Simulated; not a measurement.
# Se6P2Pd2, r2SCAN: a self-consistent calculation at fixed positions

Program: an electronic-structure code (development build), plane waves with its own PAW datasets. The cell is a known structure type with other elements put in, at an estimated volume. It was generated, and needn't be a real material.

## Input

Lengths are in Å, energies in eV and positions fractional. Keys for the starting density, mixing and convergence are left out.

```yaml
crystal:
  lattice:
    - [5.85686, 3.656227, 0.0]
    - [5.85686, -3.656227, 0.0]
    - [1.640307, -3.656227, -5.629033]
  atoms:
    - { symbol: Se, position: [0.1818, 0.1349, 0.0469] }
    - { symbol: Se, position: [0.8182, 0.8651, 0.9531] }
    - { symbol: P, position: [0.3455, 0.937, 0.4085] }
    - { symbol: P, position: [0.6545, 0.063, 0.5915] }
    - { symbol: Se, position: [0.279, 0.221, 0.5] }
    - { symbol: Se, position: [0.721, 0.779, 0.5] }
    - { symbol: Se, position: [0.2905, 0.6485, 0.642] }
    - { symbol: Se, position: [0.7095, 0.3515, 0.358] }
    - { symbol: Pd, position: [0.2715, 0.7285, 0.0] }
    - { symbol: Pd, position: [0.7285, 0.2715, 0.0] }
kpoints:
  mp_grid: { grid: [3, 4, 3], shift: [0.0, 0.5, 0.0] }
magnetization:
  spin_polarized: false
scf:
  occupations: { method: fermi_dirac }
  lower_state_search: "off"
hamiltonian:
  pseudopotentials: { kind: paw }
  xc: r2scan
basis:
  ecutwfc: 500
```

## Result

- Free energy: -48357.4950 eV per cell, -4835.7495 eV per atom (its zero depends on the PAW datasets)
- Energy extrapolated to zero smearing: -48357.3736 eV per cell
- Valence electrons: 142
- k-points at the start of the run: 18
- Spin: not polarised

Electrons near each atom are the smooth valence density's integral over a sphere (radii in Å: Se 1.40, P 1.39, Pd 1.40). The spheres may overlap, only waves up to 11 Å⁻¹ are summed, and the values aren't ionic charges.

| Atom | Electrons |
|---|---|
| Se 1 | 15.17 |
| Se 2 | 15.17 |
| P 3 | 5.45 |
| P 4 | 5.45 |
| Se 5 | 15.23 |
| Se 6 | 15.23 |
| Se 7 | 15.15 |
| Se 8 | 15.15 |
| Pd 9 | 17.00 |
| Pd 10 | 17.00 |

Long-wave Fourier components of the smooth valence density, as its integral over the cell times exp(-iG·r), in electrons:

| h k l | d, Å | Re | Im |
|---|---|---|---|
| 0 1 1 | 5.766 | -8.91 | 0.00 |
| 1 0 0 | 5.766 | -8.91 | 0.00 |
| 0 0 1 | 5.629 | 6.70 | 0.00 |
| 1 1 0 | 5.623 | 16.7 | 0.00 |
| 1 0 -1 | 5.069 | 8.88 | 0.00 |
| 0 1 0 | 5.069 | 8.88 | 0.00 |
| 1 1 1 | 4.688 | 13.3 | 0.00 |
| 1 -1 -1 | 3.656 | 4.77 | 0.00 |
| 1 1 -1 | 3.517 | 42.7 | 0.00 |
| 0 1 2 | 3.443 | 25.4 | 0.00 |
| 1 0 1 | 3.443 | 25.4 | 0.00 |
| 2 1 0 | 3.440 | -22.6 | 0.00 |
| 1 2 1 | 3.440 | -22.6 | 0.00 |
| 1 -1 0 | 3.066 | 1.84 | 0.00 |

This state isn't known to be the ground state.
